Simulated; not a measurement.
# Ag2Be4, PBE: a self-consistent calculation at fixed positions

Program: an electronic-structure code (development build), plane waves with its own PAW datasets. The cell matches entry 1509228 of the Crystallography Open Database, at 1.036 times its volume per atom.

## Input

Lengths are in Å, energies in eV and positions fractional. Keys for the starting density, mixing and convergence are left out.

```yaml
crystal:
  lattice:
    - [0.0, 3.180799, 3.180799]
    - [3.180799, 0.0, 3.180799]
    - [3.180799, 3.180799, 0.0]
  atoms:
    - { symbol: Ag, position: [0.0, 0.0, 0.0] }
    - { symbol: Ag, position: [0.25, 0.25, 0.25] }
    - { symbol: Be, position: [0.625, 0.625, 0.625] }
    - { symbol: Be, position: [0.125, 0.625, 0.625] }
    - { symbol: Be, position: [0.625, 0.625, 0.125] }
    - { symbol: Be, position: [0.625, 0.125, 0.625] }
kpoints:
  mp_grid: { grid: [5, 5, 5], shift: [0.0, 0.0, 0.0] }
magnetization:
  spin_polarized: false
scf:
  occupations: { method: fermi_dirac }
  lower_state_search: "off"
hamiltonian:
  pseudopotentials: { kind: paw }
  xc: pbe
basis:
  ecutwfc: 420
```

## Result

- Free energy: -15552.0002 eV per cell, -2592.0000 eV per atom (its zero depends on the PAW datasets)
- Energy extrapolated to zero smearing: -15551.9748 eV per cell
- Valence electrons: 46
- k-points at the start of the run: 10
- Spin: not polarised

Electrons near each atom are the smooth valence density's integral over a sphere (radii in Å: Ag 1.40, Be 1.31). The spheres may overlap, only waves up to 11 Å⁻¹ are summed, and the values aren't ionic charges.

| Atom | Electrons |
|---|---|
| Ag 1 | 18.35 |
| Ag 2 | 18.35 |
| Be 3 | 2.14 |
| Be 4 | 2.14 |
| Be 5 | 2.14 |
| Be 6 | 2.14 |

Long-wave Fourier components of the smooth valence density, as its integral over the cell times exp(-iG·r), in electrons:

| h k l | d, Å | Re | Im |
|---|---|---|---|
| 0 0 1 | 3.673 | 13.0 | -13.0 |
| 0 1 0 | 3.673 | 13.0 | -13.0 |
| 1 0 0 | 3.673 | 13.0 | -13.0 |
| 1 1 1 | 3.673 | 13.0 | 13.0 |
| 0 1 -1 | 2.249 | 19.3 | 0.00 |
| 1 0 -1 | 2.249 | 19.3 | 0.00 |
| 1 1 2 | 2.249 | 19.3 | 0.00 |
| 1 2 1 | 2.249 | 19.3 | 0.00 |
| 1 -1 0 | 2.249 | 19.3 | 0.00 |
| 2 1 1 | 2.249 | 19.3 | 0.00 |
| 1 1 -1 | 1.918 | 7.79 | -7.79 |
| 1 2 0 | 1.918 | 7.79 | 7.79 |
| 2 1 0 | 1.918 | 7.79 | 7.79 |
| 2 2 1 | 1.918 | 7.79 | -7.79 |

This state isn't known to be the ground state.
